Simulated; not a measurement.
# Eu2In4As4, a composed functional: a self-consistent calculation at fixed positions

Program: an electronic-structure code (development build), plane waves with its own PAW datasets. The cell is strained, with displaced atoms. It was generated, and needn't be a real material.

## Input

Lengths are in Å, energies in eV and positions fractional. Keys for the starting density, mixing and convergence are left out.

```yaml
crystal:
  lattice:
    - [4.274496, -0.020909, -0.081717]
    - [-2.155356, 3.768776, -0.020639]
    - [-0.347503, -0.301976, 17.667545]
  atoms:
    - { symbol: Eu, position: [0.005667, 0.048886, 0.502535] }
    - { symbol: Eu, position: [0.003525, 0.984448, 0.00208] }
    - { symbol: In, position: [0.681589, 0.348472, 0.326826] }
    - { symbol: In, position: [0.277008, 0.639996, 0.825941] }
    - { symbol: In, position: [0.717558, 0.340458, 0.181415] }
    - { symbol: In, position: [0.335797, 0.681284, 0.67604] }
    - { symbol: As, position: [0.294338, 0.574491, 0.388346] }
    - { symbol: As, position: [0.676927, 0.357001, 0.886874] }
    - { symbol: As, position: [0.344146, 0.671374, 0.093154] }
    - { symbol: As, position: [0.656012, 0.371669, 0.608069] }
kpoints:
  mp_grid: { grid: [5, 5, 1], shift: [0.5, 0.0, 0.5] }
magnetization:
  spin_polarized: false
scf:
  occupations: { method: fermi_dirac }
  lower_state_search: "off"
hamiltonian:
  pseudopotentials: { kind: paw }
  xc:
    exchange: { pbe: { weight: 1.0, kappa: 0.703, mu: 0.2526 } }
    correlation: pbesol
basis:
  ecutwfc: 420
```

## Result

- Free energy: -59646.2553 eV per cell, -5964.6255 eV per atom (its zero depends on the PAW datasets)
- Energy extrapolated to zero smearing: -59645.6512 eV per cell
- Valence electrons: 146
- k-points at the start of the run: 13
- Spin: not polarised

Electrons near each atom are the smooth valence density's integral over a sphere (radii in Å: Eu 1.40, In 1.40, As 1.40). The spheres may overlap, only waves up to 11 Å⁻¹ are summed, and the values aren't ionic charges.

| Atom | Electrons |
|---|---|
| Eu 1 | 14.76 |
| Eu 2 | 14.76 |
| In 3 | 11.61 |
| In 4 | 11.54 |
| In 5 | 11.42 |
| In 6 | 11.49 |
| As 7 | 14.21 |
| As 8 | 14.14 |
| As 9 | 14.09 |
| As 10 | 14.13 |

Long-wave Fourier components of the smooth valence density, as the integral over the cell of the density times exp(-iG·r), in electrons:

| h k l | d, Å | Re | Im |
|---|---|---|---|
| 0 0 1 | 17.650 | 0.29 | 1.12 |
| 0 0 2 | 8.825 | 15.4 | 1.09 |
| 0 0 3 | 5.883 | 3.53 | -0.43 |
| 0 0 4 | 4.413 | -28.9 | -7.09 |
| 0 1 0 | 3.757 | -28.1 | -4.15 |
| 1 -1 0 | 3.731 | -14.3 | 1.71 |
| 0 1 -1 | 3.700 | 10.4 | 7.94 |
| 1 0 0 | 3.697 | -9.94 | -1.04 |
| 1 -1 -1 | 3.663 | -6.93 | -2.64 |
| 1 0 -1 | 3.655 | -3.92 | 2.56 |
| 0 1 1 | 3.649 | -2.46 | 8.92 |
| 1 -1 1 | 3.637 | -3.54 | -3.20 |
| 1 0 1 | 3.582 | 4.85 | -1.84 |
| 0 0 5 | 3.530 | 1.18 | -6.44 |

This state isn't known to be the ground state. Spin polarisation was switched off, and a magnetic state may lie much lower.
